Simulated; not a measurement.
# V4O10Na2, r2SCAN: a self-consistent calculation at fixed positions

Program: an electronic-structure code (development build), plane waves with its own PAW datasets. The cell is strained, with displaced atoms. It was generated, and needn't be a real material.

## Input

Lengths are in Å, energies in eV and positions fractional. Keys for the starting density, mixing and convergence are left out.

```yaml
crystal:
  lattice:
    - [11.32829246, 0.05347963, 0.08499746]
    - [0.01706847, 3.75689387, -0.03292332]
    - [0.03607, -0.04377616, 4.88213957]
  atoms:
    - { symbol: V, position: [0.0951034, 0.75416942, 0.59913417] }
    - { symbol: V, position: [0.39700525, 0.74815497, 0.59798891] }
    - { symbol: V, position: [0.5967086, 0.25286391, 0.39383233] }
    - { symbol: V, position: [0.90843888, 0.24252889, 0.3840114] }
    - { symbol: O, position: [0.25727693, 0.79133855, 0.46813991] }
    - { symbol: O, position: [0.74468914, 0.25955305, 0.51931634] }
    - { symbol: O, position: [0.11553408, 0.72539484, 0.94726299] }
    - { symbol: O, position: [0.37716762, 0.73810144, 0.94847395] }
    - { symbol: O, position: [0.62125893, 0.25023529, 0.07516996] }
    - { symbol: O, position: [0.88496908, 0.2362401, 0.04372149] }
    - { symbol: O, position: [0.07569686, 0.23384239, 0.49850866] }
    - { symbol: O, position: [0.42836873, 0.24094947, 0.48705908] }
    - { symbol: O, position: [0.5726196, 0.74569264, 0.50378878] }
    - { symbol: O, position: [0.93143063, 0.7461051, 0.51549331] }
    - { symbol: Na, position: [0.25075712, 0.24530431, 0.13870343] }
    - { symbol: Na, position: [0.75291633, 0.75098268, 0.84772474] }
kpoints:
  mp_grid: { grid: [2, 5, 4], shift: [0.0, 0.5, 0.0] }
magnetization:
  spin_polarized: false
scf:
  occupations: { method: fermi_dirac }
  lower_state_search: "off"
hamiltonian:
  pseudopotentials: { kind: paw }
  xc: r2scan
basis:
  ecutwfc: 500
```

## Result

- Free energy: -20344.5218 eV per cell, -1271.5326 eV per atom (its zero depends on the PAW datasets)
- Energy extrapolated to zero smearing: -20344.4362 eV per cell
- Valence electrons: 130
- k-points at the start of the run: 22
- Spin: not polarised

Electrons near each atom are the smooth valence density's integral over a sphere (radii in Å: V 1.40, O 0.95, Na 1.40). The spheres may overlap, only waves up to 11 Å⁻¹ are summed, and the values aren't ionic charges.

| Atom | Electrons |
|---|---|
| V 1 | 13.41 |
| V 2 | 13.64 |
| V 3 | 14.17 |
| V 4 | 13.26 |
| O 5 | 5.78 |
| O 6 | 5.73 |
| O 7 | 5.61 |
| O 8 | 5.62 |
| O 9 | 5.77 |
| O 10 | 5.64 |
| O 11 | 5.76 |
| O 12 | 5.75 |
| O 13 | 5.74 |
| O 14 | 5.75 |
| Na 15 | 8.26 |
| Na 16 | 8.24 |

Long-wave Fourier components of the smooth valence density, as the integral over the cell of the density times exp(-iG·r), in electrons:

| h k l | d, Å | Re | Im |
|---|---|---|---|
| 1 0 0 | 11.327 | 0.57 | -0.89 |
| 2 0 0 | 5.663 | 3.76 | 0.25 |
| 0 0 1 | 4.881 | -35.6 | -1.57 |
| 1 0 1 | 4.507 | 5.95 | 1.63 |
| 1 0 -1 | 4.458 | -3.81 | -1.06 |
| 3 0 0 | 3.776 | 4.13 | 0.42 |
| 0 1 0 | 3.756 | 1.48 | -0.17 |
| 2 0 1 | 3.725 | -20.5 | 0.10 |
| 2 0 -1 | 3.670 | -18.9 | 2.02 |
| 1 1 0 | 3.575 | 21.8 | -0.78 |
| 1 -1 0 | 3.555 | -19.8 | -1.42 |
| 2 1 0 | 3.144 | -2.22 | 0.31 |
| 2 -1 0 | 3.117 | 0.73 | 1.56 |
| 3 0 1 | 3.008 | 33.1 | 0.52 |

This state isn't known to be the ground state.
